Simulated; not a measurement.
# ClBa2ReO6, PBEsol: a self-consistent calculation at fixed positions

Program: an electronic-structure code (development build), plane waves with its own PAW datasets. The cell is a known structure type with other elements put in, then strained and with its atoms displaced. It was generated, and needn't be a real material.

## Input

Lengths are in Å, energies in eV and positions fractional. Keys for the starting density, mixing and convergence are left out.

```yaml
crystal:
  lattice:
    - [-0.16984, 4.171036, 4.244035]
    - [4.005701, -0.025358, 4.099554]
    - [4.062783, 4.083637, -0.082441]
  atoms:
    - { symbol: Cl, position: [0.518409, 0.496659, 0.487396] }
    - { symbol: Ba, position: [0.259826, 0.243512, 0.23027] }
    - { symbol: Ba, position: [0.740654, 0.754647, 0.75554] }
    - { symbol: Re, position: [0.989221, 0.990729, 0.010234] }
    - { symbol: O, position: [0.771661, 0.223106, 0.223742] }
    - { symbol: O, position: [0.229177, 0.766621, 0.231202] }
    - { symbol: O, position: [0.234429, 0.77842, 0.762038] }
    - { symbol: O, position: [0.765569, 0.22875, 0.779361] }
    - { symbol: O, position: [0.236842, 0.205388, 0.77939] }
    - { symbol: O, position: [0.780266, 0.797674, 0.221354] }
kpoints:
  mp_grid: { grid: [4, 4, 4], shift: [0.5, 0.5, 0.5] }
magnetization:
  spin_polarized: false
scf:
  occupations: { method: fermi_dirac }
  lower_state_search: "off"
hamiltonian:
  pseudopotentials: { kind: paw }
  xc: pbesol
basis:
  ecutwfc: 420
```

## Result

- Free energy: -26889.2187 eV per cell, -2688.9219 eV per atom (its zero depends on the PAW datasets)
- Energy extrapolated to zero smearing: -26889.1552 eV per cell
- Valence electrons: 78
- k-points at the start of the run: 32
- Spin: not polarised

Electrons near each atom are the smooth valence density's integral over a sphere (radii in Å: Cl 1.28, Ba 1.40, Re 1.40, O 0.95). The spheres may overlap, only waves up to 11 Å⁻¹ are summed, and the values aren't ionic charges.

| Atom | Electrons |
|---|---|
| Cl 1 | 6.08 |
| Ba 2 | 7.34 |
| Ba 3 | 7.34 |
| Re 4 | 15.45 |
| O 5 | 5.71 |
| O 6 | 5.65 |
| O 7 | 5.64 |
| O 8 | 5.67 |
| O 9 | 5.64 |
| O 10 | 5.86 |

Long-wave Fourier components of the smooth valence density, as its integral over the cell times exp(-iG·r), in electrons:

| h k l | d, Å | Re | Im |
|---|---|---|---|
| 1 0 0 | 4.954 | 9.30 | 1.17 |
| 0 0 1 | 4.817 | 11.9 | -0.99 |
| 0 1 0 | 4.732 | 12.6 | 0.46 |
| 1 1 1 | 4.691 | 11.3 | 0.51 |
| 1 1 0 | 4.208 | 15.6 | 1.46 |
| 1 0 1 | 4.139 | 15.1 | -0.76 |
| 0 1 1 | 4.114 | 15.2 | -0.84 |
| 1 0 -1 | 3.025 | 9.91 | 1.50 |
| 2 1 1 | 2.971 | 9.90 | 1.76 |
| 1 -1 0 | 2.957 | 9.51 | -0.72 |
| 0 1 -1 | 2.931 | 9.96 | -0.30 |
| 1 1 2 | 2.879 | 9.19 | -0.09 |
| 1 2 1 | 2.865 | 9.97 | 1.80 |
| 2 1 0 | 2.584 | 1.54 | 2.46 |

This state isn't known to be the ground state.
